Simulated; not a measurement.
# Pt5Tb, a composed functional: a self-consistent calculation at fixed positions

Program: an electronic-structure code (development build), plane waves with its own PAW datasets. The cell is a known structure type with other elements put in, at an estimated volume. It was generated, and needn't be a real material.

## Input

Lengths are in Å, energies in eV and positions fractional. Keys for the starting density, mixing and convergence are left out.

```yaml
crystal:
  lattice:
    - [2.62401923, 4.54493223, 0.0]
    - [-2.62401923, 4.54493223, 0.0]
    - [0.0, 0.0, 4.3115191]
  atoms:
    - { symbol: Pt, position: [0.3333, 0.3334, 0.0] }
    - { symbol: Pt, position: [0.6666, 0.6667, 0.0] }
    - { symbol: Pt, position: [0.5, 0.5, 0.5] }
    - { symbol: Pt, position: [0.5, 0.0, 0.5] }
    - { symbol: Pt, position: [0.0, 0.5, 0.5] }
    - { symbol: Tb, position: [0.0, 0.0, 0.0] }
kpoints:
  mp_grid: { grid: [4, 4, 4], shift: [0.0, 0.0, 0.0] }
magnetization:
  spin_polarized: false
scf:
  occupations: { method: fermi_dirac }
  lower_state_search: "off"
hamiltonian:
  pseudopotentials: { kind: paw }
  xc: { exchange: pbe, correlation: pbe }
basis:
  ecutwfc: 420
```

## Result

- Free energy: -72557.2017 eV per cell, -12092.8669 eV per atom (its zero depends on the PAW datasets)
- Energy extrapolated to zero smearing: -72556.7222 eV per cell
- Valence electrons: 109
- k-points at the start of the run: 21
- Spin: not polarised

Electrons near each atom are the smooth valence density's integral over a sphere (radii in Å: Pt 1.40, Tb 1.40). The spheres may overlap, only waves up to 11 Å⁻¹ are summed, and the values aren't ionic charges.

| Atom | Electrons |
|---|---|
| Pt 1 | 17.25 |
| Pt 2 | 17.25 |
| Pt 3 | 17.30 |
| Pt 4 | 17.30 |
| Pt 5 | 17.30 |
| Tb 6 | 16.83 |

Long-wave Fourier components of the smooth valence density, as its integral over the cell times exp(-iG·r), in electrons:

| h k l | d, Å | Re | Im |
|---|---|---|---|
| 0 1 0 | 4.545 | -13.7 | 0.00 |
| 1 0 0 | 4.545 | -13.7 | 0.00 |
| 1 1 0 | 4.545 | -13.7 | 0.00 |
| 0 0 1 | 4.311 | 0.68 | 0.00 |
| 0 1 1 | 3.128 | 12.0 | 0.00 |
| 0 1 -1 | 3.128 | 12.0 | 0.00 |
| 1 0 1 | 3.128 | 12.0 | 0.00 |
| 1 0 -1 | 3.128 | 12.0 | 0.00 |
| 1 1 1 | 3.128 | 12.0 | 0.00 |
| 1 1 -1 | 3.128 | 12.0 | 0.00 |
| 1 -1 0 | 2.624 | 19.6 | 0.01 |
| 1 2 0 | 2.624 | 19.6 | -0.01 |
| 2 1 0 | 2.624 | 19.6 | 0.01 |
| 0 2 0 | 2.272 | 24.5 | 0.00 |

This state isn't known to be the ground state.
